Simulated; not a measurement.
# K8Ti4Ag4S16, a composed functional: a self-consistent calculation at fixed positions

Program: an electronic-structure code (development build), plane waves with its own PAW datasets. The cell is a slab in vacuum. It was generated, and needn't be a real material.

## Input

Lengths are in Å, energies in eV and positions fractional. Keys for the starting density, mixing and convergence are left out.

```yaml
crystal:
  lattice:
    - [10.366155, 0.0, 0.0]
    - [-2.198827, 11.347193, 0.0]
    - [0.0, 0.0, 23.17874876]
  atoms:
    - { symbol: K, position: [0.828479, 0.380813, 0.38295601] }
    - { symbol: K, position: [0.246453, 0.337402, 0.526312] }
    - { symbol: K, position: [0.97642, 0.088006, 0.43452462] }
    - { symbol: K, position: [0.395202, 0.041564, 0.57934593] }
    - { symbol: K, position: [0.369981, 0.597584, 0.39949774] }
    - { symbol: K, position: [0.790645, 0.552419, 0.54236927] }
    - { symbol: K, position: [0.637839, 0.844869, 0.49045472] }
    - { symbol: K, position: [0.058002, 0.803088, 0.63328478] }
    - { symbol: Ti, position: [0.299433, 0.245119, 0.37284718] }
    - { symbol: Ti, position: [0.712773, 0.200583, 0.51778239] }
    - { symbol: Ti, position: [0.902072, 0.733848, 0.40770039] }
    - { symbol: Ti, position: [0.323492, 0.689619, 0.55429428] }
    - { symbol: Ag, position: [0.510138, 0.224715, 0.445229] }
    - { symbol: Ag, position: [0.921026, 0.177991, 0.58860468] }
    - { symbol: Ag, position: [0.110708, 0.707888, 0.48186394] }
    - { symbol: Ag, position: [0.528549, 0.662526, 0.6229404] }
    - { symbol: S, position: [0.683206, 0.111243, 0.43667689] }
    - { symbol: S, position: [0.098492, 0.062972, 0.58014116] }
    - { symbol: S, position: [0.277988, 0.110896, 0.43959134] }
    - { symbol: S, position: [0.698555, 0.061046, 0.58296351] }
    - { symbol: S, position: [0.160069, 0.35065, 0.39708813] }
    - { symbol: S, position: [0.578476, 0.306, 0.54006935] }
    - { symbol: S, position: [0.481095, 0.3583, 0.36671522] }
    - { symbol: S, position: [0.892574, 0.316076, 0.50971965] }
    - { symbol: S, position: [0.935225, 0.82234, 0.4913941] }
    - { symbol: S, position: [0.347392, 0.777968, 0.63099892] }
    - { symbol: S, position: [0.33229, 0.82461, 0.48859425] }
    - { symbol: S, position: [0.752963, 0.776926, 0.63121548] }
    - { symbol: S, position: [0.037034, 0.626696, 0.38619671] }
    - { symbol: S, position: [0.450516, 0.576808, 0.52955763] }
    - { symbol: S, position: [0.718675, 0.617575, 0.41390758] }
    - { symbol: S, position: [0.132444, 0.570385, 0.55741053] }
kpoints:
  mp_grid: { grid: [2, 2, 1], shift: [0.5, 0.0, 0.0] }
magnetization:
  spin_polarized: false
scf:
  occupations: { method: fermi_dirac }
  lower_state_search: "off"
hamiltonian:
  pseudopotentials: { kind: paw }
  xc: { exchange: r2scan, correlation: pbesol }
efield:
  axis: 3
  dipole_correction: true
  amplitude: -0.138
basis:
  ecutwfc: 500
```

## Result

- Free energy: -67411.8343 eV per cell, -2106.6198 eV per atom (its zero depends on the PAW datasets)
- Energy extrapolated to zero smearing: -67411.4730 eV per cell
- Valence electrons: 292
- k-points at the start of the run: 2
- Spin: not polarised

Electrons near each atom are the smooth valence density's integral over a sphere (radii in Å: K 1.40, Ti 1.40, Ag 1.40, S 1.32). The spheres may overlap, only waves up to 11 Å⁻¹ are summed, and the values aren't ionic charges.

| Atom | Electrons |
|---|---|
| K 1 | 7.81 |
| K 2 | 7.83 |
| K 3 | 7.83 |
| K 4 | 7.83 |
| K 5 | 7.81 |
| K 6 | 7.82 |
| K 7 | 7.84 |
| K 8 | 7.83 |
| Ti 9 | 11.52 |
| Ti 10 | 12.05 |
| Ti 11 | 11.51 |
| Ti 12 | 12.06 |
| Ag 13 | 18.26 |
| Ag 14 | 18.06 |
| Ag 15 | 18.27 |
| Ag 16 | 18.07 |
| S 17 | 5.52 |
| S 18 | 5.14 |
| S 19 | 5.42 |
| S 20 | 5.40 |
| S 21 | 5.42 |
| S 22 | 5.53 |
| S 23 | 5.53 |
| S 24 | 5.54 |
| S 25 | 5.43 |
| S 26 | 5.56 |
| S 27 | 5.48 |
| S 28 | 5.10 |
| S 29 | 5.50 |
| S 30 | 5.53 |
| S 31 | 5.44 |
| S 32 | 5.45 |

Long-wave Fourier components of the smooth valence density, as its integral over the cell times exp(-iG·r), in electrons:

| h k l | d, Å | Re | Im |
|---|---|---|---|
| 0 0 1 | 23.179 | -252 | 3.95 |
| 0 0 2 | 11.589 | 152 | -5.06 |
| 0 1 0 | 11.347 | -11.1 | 4.66 |
| 0 1 1 | 10.191 | -19.4 | 12.5 |
| 0 1 -1 | 10.191 | 33.8 | -15.3 |
| 1 0 0 | 10.177 | -5.21 | -2.25 |
| 1 0 1 | 9.318 | -3.32 | -3.07 |
| 1 0 -1 | 9.318 | 9.35 | 5.06 |
| 1 -1 0 | 8.413 | -8.63 | -1.71 |
| 0 1 2 | 8.108 | 34.7 | -23.3 |
| 0 1 -2 | 8.108 | -31.7 | 13.4 |
| 1 -1 1 | 7.909 | -14.8 | -2.41 |
| 1 -1 -1 | 7.909 | 43.1 | 7.44 |
| 0 0 3 | 7.726 | -42.1 | 3.01 |

This state isn't known to be the ground state.
